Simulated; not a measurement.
# CuI, r2SCANh: a self-consistent calculation at fixed positions

Program: an electronic-structure code (development build), plane waves with its own PAW datasets. The cell is strained, with displaced atoms. It was generated, and needn't be a real material.

## Input

Lengths are in Å, energies in eV and positions fractional. Keys for the starting density, mixing and convergence are left out.

```yaml
crystal:
  lattice:
    - [0.007643, 3.08356, 3.072456]
    - [3.084772, 0.007709, 3.07239]
    - [3.07037, 3.069092, 0.022111]
  atoms:
    - { symbol: Cu, position: [0.987581, 0.990426, 0.033011] }
    - { symbol: I, position: [0.262466, 0.293607, 0.173568] }
kpoints:
  mp_grid: { grid: [3, 3, 4], shift: [0, 0, 0] }
magnetization:
  spin_polarized: false
scf:
  occupations: { method: fermi_dirac, width: 0.064 }
hamiltonian:
  pseudopotentials: { kind: paw }
  xc: r2scanh
basis:
  ecutwfc: 500
```

## Result

The hybrid ran on the mesh above. Its free energy and density were then corrected to a 5×5×5 mesh, by adding the change that an r2SCAN run showed between the two meshes.

- Free energy: -14158.8659 eV per cell, -7079.4330 eV per atom (its zero depends on the PAW datasets)
- Valence electrons: 36
- k-points at the start of the run: 19
- Spin: not polarised

Electrons near each atom are the smooth valence density's integral over a sphere (radii in Å: Cu 1.40, I 1.40). The spheres may overlap, only waves up to 11 Å⁻¹ are summed, and the values aren't ionic charges.

| Atom | Electrons |
|---|---|
| Cu 1 | 18.42 |
| I 2 | 15.20 |

Long-wave Fourier components of the smooth valence density, as its integral over the cell times exp(-iG·r), in electrons:

| h k l | d, Å | Re | Im |
|---|---|---|---|
| 1 1 1 | 3.558 | 14.1 | 10.3 |
| 1 0 0 | 3.547 | 14.7 | -10.2 |
| 0 1 0 | 3.546 | 12.5 | -10.1 |
| 0 0 1 | 3.524 | 20.5 | -13.3 |
| 0 1 1 | 3.074 | 4.52 | -4.28 |
| 1 0 1 | 3.072 | 5.16 | -5.95 |
| 1 1 0 | 3.061 | 4.97 | 5.60 |
| 1 2 1 | 2.177 | 19.4 | -1.15 |
| 2 1 1 | 2.176 | 19.4 | 0.46 |
| 1 -1 0 | 2.175 | 19.3 | 1.60 |
| 1 1 2 | 2.171 | 17.6 | 0.72 |
| 1 0 -1 | 2.161 | 17.8 | -0.32 |
| 0 1 -1 | 2.161 | 17.0 | -1.62 |
| 1 2 2 | 1.857 | 12.5 | -7.84 |

This state isn't known to be the ground state.
